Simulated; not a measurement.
# Ce2B2Co2, PBE +U: a self-consistent calculation at fixed positions

Program: an electronic-structure code (development build), plane waves with its own PAW datasets. The cell is a known structure type with other elements put in, at an estimated volume. It was generated, and needn't be a real material.

## Input

Lengths are in Å, energies in eV and positions fractional. Keys for the starting density, mixing and convergence are left out.

```yaml
crystal:
  lattice:
    - [3.929726, 0.0, 0.0]
    - [0.0, 3.929726, 0.0]
    - [0.0, 0.0, 6.560253]
  atoms:
    - { symbol: Ce, position: [0.25, 0.25, 0.679] }
    - { symbol: Ce, position: [0.75, 0.75, 0.321] }
    - { symbol: B, position: [0.25, 0.25, 0.175] }
    - { symbol: B, position: [0.75, 0.75, 0.825] }
    - { symbol: Co, position: [0.75, 0.25, 0.0] }
    - { symbol: Co, position: [0.25, 0.75, 0.0] }
kpoints:
  mp_grid: { grid: [5, 5, 3], shift: [0.0, 0.0, 0.0] }
magnetization:
  spin_polarized: false
scf:
  occupations: { method: fermi_dirac }
hamiltonian:
  pseudopotentials: { kind: paw }
  xc: pbe
  hubbard:
    projectors: atomic
    sites:
      - { species: Ce, l: f, u_eff: 4.28 }
      - { species: Co, l: d, u_eff: 5.18 }
basis:
  ecutwfc: 420
```

## Result

- Free energy: -23705.8623 eV per cell, -3950.9770 eV per atom (its zero depends on the PAW datasets)
- Energy extrapolated to zero smearing: -23705.7404 eV per cell
- Valence electrons: 64
- k-points at the start of the run: 12
- Spin: not polarised

Electrons near each atom are the smooth valence density's integral over a sphere (radii in Å: Ce 1.40, B 1.15, Co 1.39). The spheres may overlap, only waves up to 11 Å⁻¹ are summed, and the values aren't ionic charges.

| Atom | Electrons |
|---|---|
| Ce 1 | 9.30 |
| Ce 2 | 9.30 |
| B 3 | 2.57 |
| B 4 | 2.57 |
| Co 5 | 16.92 |
| Co 6 | 16.92 |

Eigenvalues of the Hubbard occupation matrices (for one spin):

- Ce 1 4f: 0.01 0.01 0.02 0.02 0.02 0.02 0.37
- Ce 2 4f: 0.01 0.01 0.02 0.02 0.02 0.02 0.37
- Co 5 3d: 0.66 0.85 0.89 0.89 0.91
- Co 6 3d: 0.66 0.85 0.89 0.89 0.91

Long-wave Fourier components of the smooth valence density, as its integral over the cell times exp(-iG·r), in electrons:

| h k l | d, Å | Re | Im |
|---|---|---|---|
| 0 0 1 | 6.560 | 25.9 | 0.00 |
| 0 1 1 | 3.371 | 6.89 | 0.00 |
| 0 1 -1 | 3.371 | -6.89 | 0.00 |
| 1 0 1 | 3.371 | 6.89 | 0.00 |
| 1 0 -1 | 3.371 | -6.89 | 0.00 |
| 0 0 2 | 3.280 | 17.8 | 0.00 |
| 1 1 0 | 2.779 | 14.2 | 0.00 |
| 1 -1 0 | 2.779 | -14.2 | 0.00 |
| 1 1 1 | 2.559 | 25.1 | 0.00 |
| 1 1 -1 | 2.559 | 25.1 | 0.00 |
| 1 -1 1 | 2.559 | -25.1 | 0.00 |
| 1 -1 -1 | 2.559 | -25.1 | 0.00 |
| 0 1 2 | 2.518 | -6.26 | 0.00 |
| 0 1 -2 | 2.518 | 6.26 | 0.00 |

This state isn't known to be the ground state.
